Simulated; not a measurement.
# Ge6U2, PBE: a self-consistent calculation at fixed positions

Program: an electronic-structure code (development build), plane waves with its own PAW datasets. The cell matches entry 1538061 of the Crystallography Open Database, at 1.038 times its volume per atom.

## Input

Lengths are in Å, energies in eV and positions fractional. Keys for the starting density, mixing and convergence are left out.

```yaml
crystal:
  lattice:
    - [4.25846082, 4.25846082, 0.0]
    - [4.25846082, -4.25846082, 0.0]
    - [0.0, 0.0, 4.25846082]
  atoms:
    - { symbol: Ge, position: [0.25, 0.75, 0.5] }
    - { symbol: Ge, position: [0.75, 0.25, 0.5] }
    - { symbol: Ge, position: [0.25, 0.25, 0.5] }
    - { symbol: Ge, position: [0.75, 0.75, 0.5] }
    - { symbol: Ge, position: [0.0, 0.5, 0.0] }
    - { symbol: Ge, position: [0.5, 0.0, 0.0] }
    - { symbol: U, position: [0.0, 0.0, 0.0], spin: 2.0 }
    - { symbol: U, position: [0.5, 0.5, 0.0], spin: -2.0 }
kpoints:
  mp_grid: { grid: [3, 3, 4], shift: [0.5, 0.5, 0.0] }
magnetization:
  spin_polarized: true
scf:
  occupations: { method: fermi_dirac }
hamiltonian:
  pseudopotentials: { kind: paw }
  xc: pbe
basis:
  ecutwfc: 420
```

## Result

- Free energy: -53953.6816 eV per cell, -6744.2102 eV per atom (its zero depends on the PAW datasets)
- Energy extrapolated to zero smearing: -53953.5356 eV per cell
- Valence electrons: 112
- k-points at the start of the run: 9
- Spin: collinear
- Total spin moment of the cell: about 0.0 μB

Electrons near each atom are the smooth valence density's integral over a sphere (radii in Å: Ge 1.40, U 1.40). The spheres may overlap, only waves up to 11 Å⁻¹ are summed, and the values aren't ionic charges. The spin moments are the program's own, from other spheres that don't overlap.

| Atom | Electrons | Spin moment, μB |
|---|---|---|
| Ge 1 | 12.88 | 0.00 |
| Ge 2 | 12.88 | 0.00 |
| Ge 3 | 12.88 | 0.00 |
| Ge 4 | 12.88 | 0.00 |
| Ge 5 | 12.88 | 0.00 |
| Ge 6 | 12.88 | 0.00 |
| U 7 | 10.85 | 0.86 |
| U 8 | 10.85 | -0.86 |

Long-wave Fourier components of the smooth valence density, as the integral over the cell of the density times exp(-iG·r), in electrons:

| h k l | d, Å | Re | Im |
|---|---|---|---|
| 0 0 1 | 4.258 | -5.62 | 0.00 |
| 1 1 0 | 4.258 | -5.62 | 0.00 |
| 1 -1 0 | 4.258 | -5.62 | 0.00 |
| 0 2 0 | 3.011 | -8.59 | 0.00 |
| 1 1 1 | 3.011 | -8.60 | 0.00 |
| 1 1 -1 | 3.011 | -8.60 | 0.00 |
| 1 -1 1 | 3.011 | -8.60 | 0.00 |
| 1 -1 -1 | 3.011 | -8.60 | 0.00 |
| 2 0 0 | 3.011 | -8.59 | 0.00 |
| 0 2 1 | 2.459 | 58.3 | 0.00 |
| 0 2 -1 | 2.459 | 58.3 | 0.00 |
| 2 0 1 | 2.459 | 58.3 | 0.00 |
| 2 0 -1 | 2.459 | 58.3 | 0.00 |
| 0 0 2 | 2.129 | 50.7 | 0.00 |

This state isn't known to be the ground state. An open f shell has many self-consistent states, and a run often ends in a higher one.
